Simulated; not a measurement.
# CoNbLi, r2SCAN +U: a self-consistent calculation at fixed positions

Program: an electronic-structure code (development build), plane waves with its own PAW datasets. The cell is a known structure type with other elements put in, then strained and with its atoms displaced. It was generated, and needn't be a real material.

## Input

Lengths are in Å, energies in eV and positions fractional. Keys for the starting density, mixing and convergence are left out.

```yaml
crystal:
  lattice:
    - [0.080371, 2.74038, 2.738955]
    - [2.663079, 0.114255, 2.705071]
    - [2.719231, 2.762648, 0.058103]
  atoms:
    - { symbol: Co, position: [0.502268, 0.485897, 0.505491] }
    - { symbol: Nb, position: [0.997157, 0.992389, 0.002427] }
    - { symbol: Li, position: [0.264417, 0.246002, 0.235619] }
kpoints:
  mp_grid: { grid: [6, 6, 6], shift: [0.5, 0.5, 0.0] }
magnetization:
  spin_polarized: false
scf:
  occupations: { method: fermi_dirac, width: 0.0194 }
  lower_state_search: "off"
hamiltonian:
  pseudopotentials: { kind: paw }
  xc: r2scan
  hubbard:
    projectors: all-electron-ortho-atomic
    sites: [{ species: Co, l: d, u_eff: 2.74 }]
basis:
  ecutwfc: 500
```

## Result

- Free energy: -9894.9309 eV per cell, -3298.3103 eV per atom (its zero depends on the PAW datasets)
- Energy extrapolated to zero smearing: -9894.9291 eV per cell
- Valence electrons: 33
- k-points at the start of the run: 108
- Spin: not polarised

Electrons near each atom are the smooth valence density's integral over a sphere (radii in Å: Co 1.39, Nb 1.40, Li 1.40). The spheres may overlap, only waves up to 11 Å⁻¹ are summed, and the values aren't ionic charges.

| Atom | Electrons |
|---|---|
| Co 1 | 17.00 |
| Nb 2 | 11.32 |
| Li 3 | 4.37 |

Eigenvalues of the Hubbard occupation matrices (for one spin):

- Co 1 3d: 0.75 0.77 0.78 0.85 0.86

Long-wave Fourier components of the smooth valence density, as its integral over the cell times exp(-iG·r), in electrons:

| h k l | d, Å | Re | Im |
|---|---|---|---|
| 1 1 1 | 3.191 | -5.94 | 1.81 |
| 0 0 1 | 3.101 | -5.74 | -1.57 |
| 1 0 0 | 3.065 | -6.13 | -1.59 |
| 0 1 0 | 3.015 | -5.89 | -2.69 |
| 1 1 0 | 2.692 | 15.9 | 1.38 |
| 1 0 1 | 2.691 | 16.0 | -0.57 |
| 0 1 1 | 2.648 | 15.8 | 0.62 |
| 1 1 2 | 1.937 | 14.2 | 0.33 |
| 2 1 1 | 1.936 | 14.2 | 0.38 |
| 1 2 1 | 1.895 | 13.8 | 1.56 |
| 1 0 -1 | 1.881 | 13.7 | 0.04 |
| 0 1 -1 | 1.872 | 13.6 | 1.22 |
| 1 -1 0 | 1.841 | 13.3 | -1.17 |
| 2 1 2 | 1.660 | -5.44 | -1.07 |

This state isn't known to be the ground state.
